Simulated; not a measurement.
# In2Tm, a composed functional: a self-consistent calculation at fixed positions

Program: an electronic-structure code (development build), plane waves with its own PAW datasets. The cell is a known structure type with other elements put in, then strained and with its atoms displaced. It was generated, and needn't be a real material.

## Input

Lengths are in Å, energies in eV and positions fractional. Keys for the starting density, mixing and convergence are left out.

```yaml
crystal:
  lattice:
    - [4.165409, 0.061011, 0.005597]
    - [-2.029867, 3.606744, -0.0394]
    - [0.006058, -0.045749, 4.53794]
  atoms:
    - { symbol: In, position: [0.305318, 0.66464, 0.555712] }
    - { symbol: In, position: [0.698508, 0.355995, 0.52445] }
    - { symbol: Tm, position: [0.001374, 0.006323, 0.006046] }
kpoints:
  mp_grid: { grid: [5, 5, 4], shift: [0.5, 0.5, 0.5] }
magnetization:
  spin_polarized: false
scf:
  occupations: { method: fermi_dirac, width: 0.0539 }
  lower_state_search: standard
hamiltonian:
  pseudopotentials: { kind: paw }
  xc: { exchange: r2scan, correlation: pbesol }
basis:
  ecutwfc: 500
```

## Result

- Free energy: -24173.7496 eV per cell, -8057.9165 eV per atom (its zero depends on the PAW datasets)
- Energy extrapolated to zero smearing: -24173.6789 eV per cell
- Valence electrons: 49
- k-points at the start of the run: 50
- Spin: not polarised

Electrons near each atom are the smooth valence density's integral over a sphere (radii in Å: In 1.40, Tm 1.40). The spheres may overlap, only waves up to 11 Å⁻¹ are summed, and the values aren't ionic charges.

| Atom | Electrons |
|---|---|
| In 1 | 12.14 |
| In 2 | 12.14 |
| Tm 3 | 20.85 |

Long-wave Fourier components of the smooth valence density, as its integral over the cell times exp(-iG·r), in electrons:

| h k l | d, Å | Re | Im |
|---|---|---|---|
| 0 0 1 | 4.537 | -0.36 | 4.27 |
| 1 0 0 | 3.660 | 11.6 | -0.08 |
| 0 1 0 | 3.635 | 7.36 | -0.04 |
| 1 -1 0 | 3.569 | 6.87 | -0.01 |
| 0 1 -1 | 2.865 | 24.6 | 1.71 |
| 1 0 -1 | 2.859 | 18.6 | 1.25 |
| 1 0 1 | 2.838 | 21.1 | -2.28 |
| 1 -1 1 | 2.822 | 22.4 | -1.54 |
| 0 1 1 | 2.810 | 21.6 | -3.31 |
| 1 -1 -1 | 2.788 | 24.1 | 3.88 |
| 0 0 2 | 2.269 | 22.5 | -6.25 |
| 1 1 0 | 2.122 | 22.1 | -1.35 |
| 2 -1 0 | 2.082 | 21.6 | 0.66 |
| 1 -2 0 | 2.069 | 21.8 | 2.01 |

This state isn't known to be the ground state.
